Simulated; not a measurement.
# OsHf, a composed functional: a self-consistent calculation at fixed positions

Program: an electronic-structure code (development build), plane waves with its own PAW datasets. The cell matches entry 1523505 of the Crystallography Open Database, at 0.999 times its volume per atom.

## Input

Lengths are in Å, energies in eV and positions fractional. Keys for the starting density, mixing and convergence are left out.

```yaml
crystal:
  lattice:
    - [3.238177, 0.0, 0.0]
    - [0.0, 3.238177, 0.0]
    - [0.0, 0.0, 3.238177]
  atoms:
    - { symbol: Os, position: [0.5, 0.5, 0.5] }
    - { symbol: Hf, position: [0.0, 0.0, 0.0] }
kpoints:
  mp_grid: { grid: [6, 6, 6], shift: [0.5, 0.5, 0.5] }
magnetization:
  spin_polarized: false
scf:
  occupations: { method: methfessel_paxton, width: 0.0507 }
  lower_state_search: "off"
hamiltonian:
  pseudopotentials: { kind: paw }
  xc: { exchange: { slater: 0.62, pbe: 0.38 }, correlation: pbe }
basis:
  ecutwfc: 420
```

## Result

- Free energy: -26684.0311 eV per cell, -13342.0156 eV per atom (its zero depends on the PAW datasets)
- Energy extrapolated to zero smearing: -26684.0311 eV per cell
- Valence electrons: 42
- k-points at the start of the run: 10
- Spin: not polarised

Electrons near each atom are the smooth valence density's integral over a sphere (radii in Å: Os 1.40, Hf 1.40). The spheres may overlap, only waves up to 11 Å⁻¹ are summed, and the values aren't ionic charges.

| Atom | Electrons |
|---|---|
| Os 1 | 14.93 |
| Hf 2 | 24.24 |

Long-wave Fourier components of the smooth valence density, as its integral over the cell times exp(-iG·r), in electrons:

| h k l | d, Å | Re | Im |
|---|---|---|---|
| 0 0 1 | 3.238 | 8.47 | 0.00 |
| 0 1 0 | 3.238 | 8.47 | 0.00 |
| 1 0 0 | 3.238 | 8.47 | 0.00 |
| 0 1 1 | 2.290 | 20.3 | 0.00 |
| 0 1 -1 | 2.290 | 20.3 | 0.00 |
| 1 0 1 | 2.290 | 20.3 | 0.00 |
| 1 0 -1 | 2.290 | 20.3 | 0.00 |
| 1 1 0 | 2.290 | 20.3 | 0.00 |
| 1 -1 0 | 2.290 | 20.3 | 0.00 |
| 1 1 1 | 1.870 | 6.77 | 0.00 |
| 1 1 -1 | 1.870 | 6.77 | 0.00 |
| 1 -1 1 | 1.870 | 6.77 | 0.00 |
| 1 -1 -1 | 1.870 | 6.77 | 0.00 |
| 0 0 2 | 1.619 | 12.1 | 0.00 |

This state isn't known to be the ground state.
